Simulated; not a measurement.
# La2NiO4, r2SCAN: a self-consistent calculation at fixed positions

Program: an electronic-structure code (development build), plane waves with its own PAW datasets. The cell matches entry 2002186 of the Crystallography Open Database, at 1.001 times its volume per atom.

## Input

Lengths are in Å, energies in eV and positions fractional. Keys for the starting density, mixing and convergence are left out.

```yaml
crystal:
  lattice:
    - [-1.9386649, 1.9386649, 6.34367568]
    - [1.9386649, -1.9386649, 6.34367568]
    - [1.9386649, 1.9386649, -6.34367568]
  atoms:
    - { symbol: La, position: [0.3625, 0.3625, 0.0] }
    - { symbol: La, position: [0.6375, 0.6375, 0.0] }
    - { symbol: Ni, position: [0.0, 0.0, 0.0] }
    - { symbol: O, position: [0.5, 0.0, 0.5] }
    - { symbol: O, position: [0.0, 0.5, 0.5] }
    - { symbol: O, position: [0.1797, 0.1797, 0.0] }
    - { symbol: O, position: [0.8203, 0.8203, 0.0] }
kpoints:
  mp_grid: { grid: [5, 5, 7], shift: [0.5, 0.5, 0.0] }
magnetization:
  spin_polarized: true
scf:
  occupations: { method: fermi_dirac, width: 0.0283 }
hamiltonian:
  pseudopotentials: { kind: paw }
  xc: r2scan
basis:
  ecutwfc: 500
```

## Result

- Free energy: -20659.0996 eV per cell, -2951.2999 eV per atom (its zero depends on the PAW datasets)
- Energy extrapolated to zero smearing: -20659.0991 eV per cell
- Valence electrons: 64
- k-points at the start of the run: 54
- Spin: collinear
- Total spin moment of the cell: about 2.0 μB

Electrons near each atom are the smooth valence density's integral over a sphere (radii in Å: La 1.40, Ni 1.38, O 0.95). The spheres may overlap, only waves up to 11 Å⁻¹ are summed, and the values aren't ionic charges. The spin moments are the program's own, from other spheres that don't overlap.

| Atom | Electrons | Spin moment, μB |
|---|---|---|
| La 1 | 8.18 | 0.00 |
| La 2 | 8.18 | 0.00 |
| Ni 3 | 18.14 | 1.59 |
| O 4 | 5.79 | 0.09 |
| O 5 | 5.79 | 0.09 |
| O 6 | 5.65 | 0.07 |
| O 7 | 5.65 | 0.07 |

Long-wave Fourier components of the smooth valence density, as its integral over the cell times exp(-iG·r), in electrons:

| h k l | d, Å | Re | Im |
|---|---|---|---|
| 1 1 -1 | 6.344 | 18.2 | 0.00 |
| 0 1 0 | 3.708 | 11.9 | 0.00 |
| 0 1 -1 | 3.708 | 11.9 | 0.00 |
| 1 0 0 | 3.708 | 11.9 | 0.00 |
| 1 0 -1 | 3.708 | 11.9 | 0.00 |
| 2 2 -2 | 3.172 | 13.1 | 0.00 |
| 1 2 -1 | 2.858 | 10.9 | 0.00 |
| 1 2 -2 | 2.858 | 10.9 | 0.00 |
| 2 1 -2 | 2.858 | 10.9 | 0.00 |
| 2 1 -1 | 2.858 | 10.9 | 0.00 |
| 0 0 1 | 2.742 | 19.8 | 0.00 |
| 1 -1 0 | 2.742 | 19.8 | 0.00 |
| 0 2 -1 | 2.517 | -1.69 | 0.00 |
| 1 1 0 | 2.517 | -1.69 | 0.00 |

This state isn't known to be the ground state.
